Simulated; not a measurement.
# Zr2Pd6Si6, PBE: a self-consistent calculation at fixed positions

Program: an electronic-structure code (development build), plane waves with its own PAW datasets. The cell is strained, with displaced atoms. It was generated, and needn't be a real material.

## Input

Lengths are in Å, energies in eV and positions fractional. Keys for the starting density, mixing and convergence are left out.

```yaml
crystal:
  lattice:
    - [3.904567, 0.043564, -0.045071]
    - [1.86344, -7.857399, 0.041852]
    - [0.08321, 0.058289, -7.230508]
  atoms:
    - { symbol: Zr, position: [0.964031, 0.97271, 0.749444] }
    - { symbol: Zr, position: [0.97109, 0.014251, 0.262788] }
    - { symbol: Pd, position: [0.19812, 0.656111, 0.447289] }
    - { symbol: Pd, position: [0.827055, 0.356073, 0.946589] }
    - { symbol: Pd, position: [0.83053, 0.349556, 0.562019] }
    - { symbol: Pd, position: [0.192412, 0.642884, 0.043432] }
    - { symbol: Pd, position: [0.652159, 0.689284, 0.724194] }
    - { symbol: Pd, position: [0.326894, 0.336232, 0.2586] }
    - { symbol: Si, position: [0.426304, 0.152647, 0.963902] }
    - { symbol: Si, position: [0.586394, 0.852635, 0.480326] }
    - { symbol: Si, position: [0.560966, 0.837374, 0.024261] }
    - { symbol: Si, position: [0.415509, 0.158163, 0.553075] }
    - { symbol: Si, position: [0.296535, 0.464337, 0.72781] }
    - { symbol: Si, position: [0.734344, 0.515462, 0.249754] }
kpoints:
  mp_grid: { grid: [5, 3, 3], shift: [0.0, 0.5, 0.5] }
magnetization:
  spin_polarized: false
scf:
  occupations: { method: fermi_dirac }
  lower_state_search: "off"
hamiltonian:
  pseudopotentials: { kind: paw }
  xc: pbe
basis:
  ecutwfc: 420
```

## Result

- Free energy: -54028.6769 eV per cell, -3859.1912 eV per atom (its zero depends on the PAW datasets)
- Energy extrapolated to zero smearing: -54028.5822 eV per cell
- Valence electrons: 156
- k-points at the start of the run: 23
- Spin: not polarised

Electrons near each atom are the smooth valence density's integral over a sphere (radii in Å: Zr 1.40, Pd 1.40, Si 1.40). The spheres may overlap, only waves up to 11 Å⁻¹ are summed, and the values aren't ionic charges.

| Atom | Electrons |
|---|---|
| Zr 1 | 10.05 |
| Zr 2 | 9.91 |
| Pd 3 | 17.49 |
| Pd 4 | 17.41 |
| Pd 5 | 17.57 |
| Pd 6 | 17.41 |
| Pd 7 | 17.66 |
| Pd 8 | 17.52 |
| Si 9 | 3.44 |
| Si 10 | 3.88 |
| Si 11 | 3.54 |
| Si 12 | 3.59 |
| Si 13 | 3.55 |
| Si 14 | 3.55 |

Long-wave Fourier components of the smooth valence density, as its integral over the cell times exp(-iG·r), in electrons:

| h k l | d, Å | Re | Im |
|---|---|---|---|
| 0 1 0 | 7.877 | -32.9 | 1.93 |
| 0 0 1 | 7.228 | -4.20 | 2.60 |
| 0 1 -1 | 5.368 | 10.0 | -3.31 |
| 0 1 1 | 5.284 | -11.9 | -0.22 |
| 0 2 0 | 3.938 | -16.9 | 4.71 |
| 1 0 0 | 3.808 | 15.4 | 0.42 |
| 1 1 0 | 3.769 | 20.1 | 1.50 |
| 0 0 2 | 3.614 | 4.39 | -2.36 |
| 0 2 -1 | 3.482 | 2.71 | 4.20 |
| 0 2 1 | 3.436 | 4.55 | -3.56 |
| 1 0 1 | 3.406 | -32.4 | -1.08 |
| 1 1 1 | 3.367 | 30.2 | -0.18 |
| 1 0 -1 | 3.334 | 34.5 | -0.67 |
| 1 1 -1 | 3.317 | -30.2 | 2.70 |

This state isn't known to be the ground state.
